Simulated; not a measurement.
# Sn2Zr2F12, r2SCAN: a self-consistent calculation at fixed positions

Program: an electronic-structure code (development build), plane waves with its own PAW datasets. The cell matches entry 1567866 of the Crystallography Open Database, at 1.028 times its volume per atom.

## Input

Lengths are in Å, energies in eV and positions fractional. Keys for the starting density, mixing and convergence are left out.

```yaml
crystal:
  lattice:
    - [6.671875, 0.0, 0.0]
    - [0.0, 5.297924, 0.0]
    - [-2.896931, 0.0, 6.434249]
  atoms:
    - { symbol: Sn, position: [0.75, 0.031, 0.25] }
    - { symbol: Sn, position: [0.25, 0.969, 0.75] }
    - { symbol: Zr, position: [0.75, 0.48265, 0.75] }
    - { symbol: Zr, position: [0.25, 0.51735, 0.25] }
    - { symbol: F, position: [0.6795, 0.205, 0.9173] }
    - { symbol: F, position: [0.8205, 0.205, 0.5827] }
    - { symbol: F, position: [0.3205, 0.795, 0.0827] }
    - { symbol: F, position: [0.1795, 0.795, 0.4173] }
    - { symbol: F, position: [0.9184, 0.6849, 0.0332] }
    - { symbol: F, position: [0.5816, 0.6849, 0.4668] }
    - { symbol: F, position: [0.0816, 0.3151, 0.9668] }
    - { symbol: F, position: [0.4184, 0.3151, 0.5332] }
    - { symbol: F, position: [0.5101, 0.6842, 0.8082] }
    - { symbol: F, position: [0.9899, 0.6842, 0.6918] }
    - { symbol: F, position: [0.4899, 0.3158, 0.1918] }
    - { symbol: F, position: [0.0101, 0.3158, 0.3082] }
kpoints:
  mp_grid: { grid: [3, 4, 3], shift: [0.0, 0.0, 0.5] }
magnetization:
  spin_polarized: false
scf:
  occupations: { method: fermi_dirac }
  lower_state_search: "off"
hamiltonian:
  pseudopotentials: { kind: paw }
  xc: r2scan
basis:
  ecutwfc: 500
```

## Result

- Free energy: -30204.4933 eV per cell, -1887.7808 eV per atom (its zero depends on the PAW datasets)
- Energy extrapolated to zero smearing: -30204.4933 eV per cell
- Valence electrons: 136
- k-points at the start of the run: 15
- Spin: not polarised

Electrons near each atom are the smooth valence density's integral over a sphere (radii in Å: Sn 1.40, Zr 1.40, F 0.96). The spheres may overlap, only waves up to 11 Å⁻¹ are summed, and the values aren't ionic charges.

| Atom | Electrons |
|---|---|
| Sn 1 | 11.91 |
| Sn 2 | 11.91 |
| Zr 3 | 10.05 |
| Zr 4 | 10.05 |
| F 5 | 6.76 |
| F 6 | 6.76 |
| F 7 | 6.76 |
| F 8 | 6.76 |
| F 9 | 6.76 |
| F 10 | 6.76 |
| F 11 | 6.76 |
| F 12 | 6.76 |
| F 13 | 6.76 |
| F 14 | 6.76 |
| F 15 | 6.76 |
| F 16 | 6.76 |

Long-wave Fourier components of the smooth valence density, as its integral over the cell times exp(-iG·r), in electrons:

| h k l | d, Å | Re | Im |
|---|---|---|---|
| 1 0 -1 | 5.755 | 9.46 | 0.00 |
| 0 1 0 | 5.298 | -9.37 | 0.00 |
| 0 1 1 | 4.090 | -6.62 | 0.00 |
| 0 1 -1 | 4.090 | 6.62 | 0.00 |
| 1 1 0 | 3.995 | 14.0 | 0.00 |
| 1 -1 0 | 3.995 | -14.0 | 0.00 |
| 1 1 -1 | 3.898 | -37.2 | 0.00 |
| 1 -1 -1 | 3.898 | -37.2 | 0.00 |
| 1 0 1 | 3.723 | -1.95 | 0.00 |
| 0 0 2 | 3.217 | -13.8 | 0.00 |
| 1 1 1 | 3.046 | 17.9 | 0.00 |
| 1 -1 1 | 3.046 | 17.9 | 0.00 |
| 2 0 0 | 3.042 | -8.44 | 0.00 |
| 1 1 -2 | 2.920 | -15.1 | 0.00 |

This state isn't known to be the ground state.
